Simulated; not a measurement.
# Mo4N2, a composed functional: a self-consistent calculation at fixed positions

Program: an electronic-structure code (development build), plane waves with its own PAW datasets. The cell is a known structure type with other elements put in, then strained and with its atoms displaced. It was generated, and needn't be a real material.

## Input

Lengths are in Å, energies in eV and positions fractional. Keys for the starting density, mixing and convergence are left out.

```yaml
crystal:
  lattice:
    - [3.087761, -0.045768, 0.052696]
    - [-0.045768, 3.047008, -0.031449]
    - [0.133407, -0.079617, 7.665219]
  atoms:
    - { symbol: Mo, position: [0.920319, 0.50697, 0.88996], spin: 2.0 }
    - { symbol: Mo, position: [0.439164, 0.982383, 0.119307], spin: 2.0 }
    - { symbol: Mo, position: [0.031973, 0.466472, 0.295834], spin: 2.0 }
    - { symbol: Mo, position: [0.567874, 0.056705, 0.664492], spin: 2.0 }
    - { symbol: "N", position: [0.955709, 0.539573, 0.632896], spin: 0.0 }
    - { symbol: "N", position: [0.478289, 0.022806, 0.3927], spin: 0.0 }
kpoints:
  mp_grid: { grid: [6, 6, 3], shift: [0, 0, 0] }
magnetization:
  spin_polarized: true
scf:
  occupations: { method: fermi_dirac }
hamiltonian:
  pseudopotentials: { kind: paw }
  xc: { preset: r2scan0, exx: 0.256 }
basis:
  ecutwfc: 500
```

## Result

- Free energy: -20632.9665 eV per cell, -3438.8277 eV per atom (its zero depends on the PAW datasets)
- Energy extrapolated to zero smearing: -20632.9571 eV per cell
- Valence electrons: 66
- k-points at the start of the run: 56
- Spin: collinear
- Total spin moment of the cell: about 0.4 μB

Electrons near each atom are the smooth valence density's integral over a sphere (radii in Å: Mo 1.40, N 1.02). The spheres may overlap, only waves up to 11 Å⁻¹ are summed, and the values aren't ionic charges. The spin moments are the program's own, from other spheres that don't overlap.

| Atom | Electrons | Spin moment, μB |
|---|---|---|
| Mo 1 | 13.13 | 0.41 |
| Mo 2 | 13.35 | -0.27 |
| Mo 3 | 13.13 | 0.23 |
| Mo 4 | 13.30 | -0.14 |
| N 5 | 5.25 | 0.02 |
| N 6 | 5.04 | -0.04 |

Long-wave Fourier components of the smooth valence density, as its integral over the cell times exp(-iG·r), in electrons:

| h k l | d, Å | Re | Im |
|---|---|---|---|
| 0 0 1 | 7.661 | 2.20 | -1.26 |
| 0 0 2 | 3.830 | -9.53 | -3.40 |
| 1 0 0 | 3.085 | 0.03 | 3.01 |
| 0 1 0 | 3.046 | -0.27 | -2.86 |
| 1 0 1 | 2.896 | -7.54 | -0.24 |
| 0 1 -1 | 2.850 | -2.33 | 3.58 |
| 1 0 -1 | 2.829 | 10.8 | -1.15 |
| 0 1 1 | 2.811 | -1.97 | 1.10 |
| 0 0 3 | 2.554 | 7.31 | 4.08 |
| 1 0 2 | 2.444 | -3.74 | 13.2 |
| 0 1 -2 | 2.407 | 2.04 | 16.1 |
| 1 0 -2 | 2.364 | -1.52 | -12.4 |
| 0 1 2 | 2.361 | 2.66 | -11.7 |
| 1 -1 0 | 2.200 | -23.4 | -3.44 |

This state isn't known to be the ground state.
